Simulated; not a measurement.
# Ba2Fe4S6, PBE: a self-consistent calculation at fixed positions

Program: an electronic-structure code (development build), plane waves with its own PAW datasets. The cell is strained, with displaced atoms. It was generated, and needn't be a real material.

## Input

Lengths are in Å, energies in eV and positions fractional. Keys for the starting density, mixing and convergence are left out.

```yaml
crystal:
  lattice:
    - [4.334124, 5.533549, -0.000372]
    - [4.332904, -5.532594, 0.000171]
    - [0.000121, 0.000256, -5.214928]
  atoms:
    - { symbol: Ba, position: [0.716878, 0.315717, 0.769639] }
    - { symbol: Ba, position: [0.275727, 0.665551, 0.23327] }
    - { symbol: Fe, position: [0.871733, 0.863706, 0.929671] }
    - { symbol: Fe, position: [0.158921, 0.172597, 0.4959] }
    - { symbol: Fe, position: [0.119162, 0.133489, 0.029236] }
    - { symbol: Fe, position: [0.878933, 0.837737, 0.462997] }
    - { symbol: S, position: [0.580922, 0.852357, 0.774152] }
    - { symbol: S, position: [0.385121, 0.167155, 0.26499] }
    - { symbol: S, position: [0.835888, 0.569521, 0.241298] }
    - { symbol: S, position: [0.183337, 0.469685, 0.728915] }
    - { symbol: S, position: [0.12314, 0.89407, 0.718876] }
    - { symbol: S, position: [0.887384, 0.110836, 0.301017] }
kpoints:
  mp_grid: { grid: [3, 3, 4], shift: [0.5, 0.5, 0.0] }
magnetization:
  spin_polarized: false
scf:
  occupations: { method: fermi_dirac }
  lower_state_search: "off"
hamiltonian:
  pseudopotentials: { kind: paw }
  xc: pbe
basis:
  ecutwfc: 420
```

## Result

- Free energy: -35242.0859 eV per cell, -2936.8405 eV per atom (its zero depends on the PAW datasets)
- Energy extrapolated to zero smearing: -35241.8841 eV per cell
- Valence electrons: 120
- k-points at the start of the run: 19
- Spin: not polarised

Electrons near each atom are the smooth valence density's integral over a sphere (radii in Å: Ba 1.40, Fe 1.40, S 1.32). The spheres may overlap, only waves up to 11 Å⁻¹ are summed, and the values aren't ionic charges.

| Atom | Electrons |
|---|---|
| Ba 1 | 7.35 |
| Ba 2 | 7.39 |
| Fe 3 | 16.20 |
| Fe 4 | 16.49 |
| Fe 5 | 16.13 |
| Fe 6 | 16.31 |
| S 7 | 5.30 |
| S 8 | 5.59 |
| S 9 | 5.39 |
| S 10 | 5.29 |
| S 11 | 5.79 |
| S 12 | 5.78 |

Long-wave Fourier components of the smooth valence density, as its integral over the cell times exp(-iG·r), in electrons:

| h k l | d, Å | Re | Im |
|---|---|---|---|
| 1 0 0 | 6.824 | 41.0 | -3.16 |
| 0 1 0 | 6.823 | 31.1 | 0.08 |
| 1 -1 0 | 5.533 | 45.8 | -1.44 |
| 0 0 1 | 5.215 | -2.10 | -0.05 |
| 1 1 0 | 4.333 | -5.39 | 2.62 |
| 1 0 1 | 4.144 | -7.67 | 1.55 |
| 1 0 -1 | 4.143 | 6.23 | 4.55 |
| 0 1 -1 | 4.143 | 5.12 | 0.06 |
| 0 1 1 | 4.143 | -1.08 | 2.46 |
| 1 -1 1 | 3.795 | -3.73 | 0.42 |
| 1 -1 -1 | 3.795 | -0.09 | 4.40 |
| 2 0 0 | 3.412 | -12.8 | 1.54 |
| 0 2 0 | 3.411 | -16.3 | -0.88 |
| 2 -1 0 | 3.394 | 40.8 | -3.91 |

This state isn't known to be the ground state.
